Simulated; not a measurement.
# Rb2Cu2Se8Gd4, PBE: a self-consistent calculation at fixed positions

Program: an electronic-structure code (development build), plane waves with its own PAW datasets. The cell is strained, with displaced atoms. It was generated, and needn't be a real material.

## Input

Lengths are in Å, energies in eV and positions fractional. Keys for the starting density, mixing and convergence are left out.

```yaml
crystal:
  lattice:
    - [4.064596, -0.138959, 0.032309]
    - [2.270097, -7.051563, 0.128112]
    - [-0.111993, 0.22678, -14.344434]
  symmetry: { detect: false, time_reversal: true }
  atoms:
    - { symbol: Rb, position: [0.105928, 0.782497, 0.75007] }
    - { symbol: Rb, position: [0.885652, 0.211044, 0.257127] }
    - { symbol: Cu, position: [0.831275, 0.331484, 0.748281], spin: 1.0 }
    - { symbol: Cu, position: [0.16241, 0.669906, 0.251291], spin: 1.0 }
    - { symbol: Se, position: [0.988515, 0.989715, 0.001469] }
    - { symbol: Se, position: [0.000566, 0.002539, 0.498362] }
    - { symbol: Gd, position: [0.366167, 0.271539, 0.935521], spin: 7.0 }
    - { symbol: Gd, position: [0.637108, 0.737129, 0.434091], spin: 7.0 }
    - { symbol: Gd, position: [0.643665, 0.734256, 0.063128], spin: 7.0 }
    - { symbol: Gd, position: [0.368797, 0.267566, 0.559963], spin: 7.0 }
    - { symbol: Se, position: [0.427793, 0.140218, 0.749116] }
    - { symbol: Se, position: [0.565258, 0.854425, 0.247604] }
    - { symbol: Se, position: [0.23825, 0.478766, 0.390828] }
    - { symbol: Se, position: [0.751414, 0.525695, 0.885839] }
    - { symbol: Se, position: [0.730191, 0.537994, 0.608173] }
    - { symbol: Se, position: [0.266765, 0.464997, 0.10783] }
kpoints:
  mp_grid: { grid: [5, 3, 2], shift: [0.0, 0.0, 0.5] }
magnetization:
  spin_polarized: true
scf:
  occupations: { method: gaussian, width: 0.04 }
  lower_state_search: "off"
hamiltonian:
  pseudopotentials: { kind: paw }
  xc: pbe
basis:
  ecutwfc: 420
```

## Result

- Free energy: -100889.9107 eV per cell, -6305.6194 eV per atom (its zero depends on the PAW datasets)
- Energy extrapolated to zero smearing: -100889.9107 eV per cell
- Valence electrons: 256
- k-points at the start of the run: 15
- Spin: collinear

Electrons near each atom are the smooth valence density's integral over a sphere (radii in Å: Rb 1.40, Cu 1.40, Se 1.40, Gd 1.40). The spheres may overlap, only waves up to 11 Å⁻¹ are summed, and the values aren't ionic charges. The spin moments are the program's own, from other spheres that don't overlap.

| Atom | Electrons | Spin moment, μB |
|---|---|---|
| Rb 1 | 7.50 | 0.00 |
| Rb 2 | 7.50 | 0.00 |
| Cu 3 | 18.67 | 0.00 |
| Cu 4 | 18.67 | 0.00 |
| Se 5 | 15.12 | 0.00 |
| Se 6 | 15.17 | 0.00 |
| Gd 7 | 15.74 | -6.84 |
| Gd 8 | 15.77 | -6.83 |
| Gd 9 | 15.73 | 6.85 |
| Gd 10 | 15.70 | 6.86 |
| Se 11 | 15.22 | 0.00 |
| Se 12 | 15.25 | 0.00 |
| Se 13 | 15.25 | 0.01 |
| Se 14 | 15.24 | 0.01 |
| Se 15 | 15.17 | -0.01 |
| Se 16 | 15.21 | -0.01 |

Long-wave Fourier components of the smooth valence density, as the integral over the cell of the density times exp(-iG·r), in electrons:

| h k l | d, Å | Re | Im |
|---|---|---|---|
| 0 0 1 | 14.338 | -0.94 | -0.35 |
| 0 0 2 | 7.169 | 4.57 | 1.25 |
| 0 1 0 | 6.967 | -30.9 | 1.99 |
| 0 1 -1 | 6.345 | -56.6 | 1.14 |
| 0 1 1 | 6.191 | 56.1 | -0.80 |
| 0 1 -2 | 5.076 | 9.27 | 0.65 |
| 0 1 2 | 4.921 | 9.74 | -1.21 |
| 0 0 3 | 4.779 | 0.01 | -2.04 |
| 0 1 -3 | 3.999 | -0.97 | 2.66 |
| 1 1 0 | 3.968 | -14.3 | 2.64 |
| 0 1 3 | 3.885 | 1.16 | 1.09 |
| 1 1 -1 | 3.847 | -27.4 | 2.23 |
| 1 0 0 | 3.826 | -7.38 | 1.73 |
| 1 1 1 | 3.803 | 26.8 | 3.20 |

This state isn't known to be the ground state.
